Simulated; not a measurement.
# Pr2Cs2Cd2Se6, r2SCAN: a self-consistent calculation at fixed positions

Program: an electronic-structure code (development build), plane waves with its own PAW datasets. The cell matches entry 4313790 of the Crystallography Open Database, at 1.008 times its volume per atom.

## Input

Lengths are in Å, energies in eV and positions fractional. Keys for the starting density, mixing and convergence are left out.

```yaml
crystal:
  lattice:
    - [4.367908, 0.0, 0.0]
    - [2.183954, -7.895748, 0.0]
    - [0.0, 0.0, -11.380066]
  atoms:
    - { symbol: Pr, position: [0.0, 0.0, 0.0] }
    - { symbol: Pr, position: [0.0, 0.0, 0.5] }
    - { symbol: Cs, position: [0.74229, 0.51542, 0.75] }
    - { symbol: Cs, position: [0.25771, 0.48458, 0.25] }
    - { symbol: Cd, position: [0.46007, 0.07986, 0.75] }
    - { symbol: Cd, position: [0.53993, 0.92014, 0.25] }
    - { symbol: Se, position: [0.06055, 0.8789, 0.75] }
    - { symbol: Se, position: [0.93945, 0.1211, 0.25] }
    - { symbol: Se, position: [0.37708, 0.24584, 0.94766] }
    - { symbol: Se, position: [0.62292, 0.75416, 0.44766] }
    - { symbol: Se, position: [0.62292, 0.75416, 0.05234] }
    - { symbol: Se, position: [0.37708, 0.24584, 0.55234] }
kpoints:
  mp_grid: { grid: [4, 3, 2], shift: [0.5, 0.5, 0.5] }
magnetization:
  spin_polarized: false
scf:
  occupations: { method: cold, width: 0.0341 }
  lower_state_search: standard
hamiltonian:
  pseudopotentials: { kind: paw }
  xc: r2scan
basis:
  ecutwfc: 500
```

## Result

- Free energy: -74690.4421 eV per cell, -6224.2035 eV per atom (its zero depends on the PAW datasets)
- Energy extrapolated to zero smearing: -74690.4448 eV per cell
- Valence electrons: 180
- k-points at the start of the run: 6
- Spin: not polarised

Electrons near each atom are the smooth valence density's integral over a sphere (radii in Å: Pr 1.40, Cs 1.40, Cd 1.40, Se 1.40). The spheres may overlap, only waves up to 11 Å⁻¹ are summed, and the values aren't ionic charges.

| Atom | Electrons |
|---|---|
| Pr 1 | 10.34 |
| Pr 2 | 10.34 |
| Cs 3 | 6.69 |
| Cs 4 | 6.69 |
| Cd 5 | 18.79 |
| Cd 6 | 18.79 |
| Se 7 | 15.13 |
| Se 8 | 15.13 |
| Se 9 | 15.09 |
| Se 10 | 15.09 |
| Se 11 | 15.09 |
| Se 12 | 15.09 |

Long-wave Fourier components of the smooth valence density, as its integral over the cell times exp(-iG·r), in electrons:

| h k l | d, Å | Re | Im |
|---|---|---|---|
| 0 1 0 | 7.896 | 63.6 | 0.00 |
| 0 1 1 | 6.487 | 14.8 | 0.00 |
| 0 1 -1 | 6.487 | -14.8 | 0.00 |
| 0 0 2 | 5.690 | -11.3 | 0.00 |
| 0 1 2 | 4.616 | -19.4 | 0.00 |
| 0 1 -2 | 4.616 | -19.4 | 0.00 |
| 1 0 0 | 4.210 | -28.6 | 0.00 |
| 1 1 0 | 4.210 | -28.6 | 0.00 |
| 1 0 1 | 3.948 | 19.5 | 0.00 |
| 1 0 -1 | 3.948 | -19.5 | 0.00 |
| 1 1 1 | 3.948 | -19.5 | 0.00 |
| 1 1 -1 | 3.948 | 19.5 | 0.00 |
| 0 2 0 | 3.948 | -8.55 | 0.00 |
| 0 2 1 | 3.730 | 3.35 | 0.00 |

This state isn't known to be the ground state.
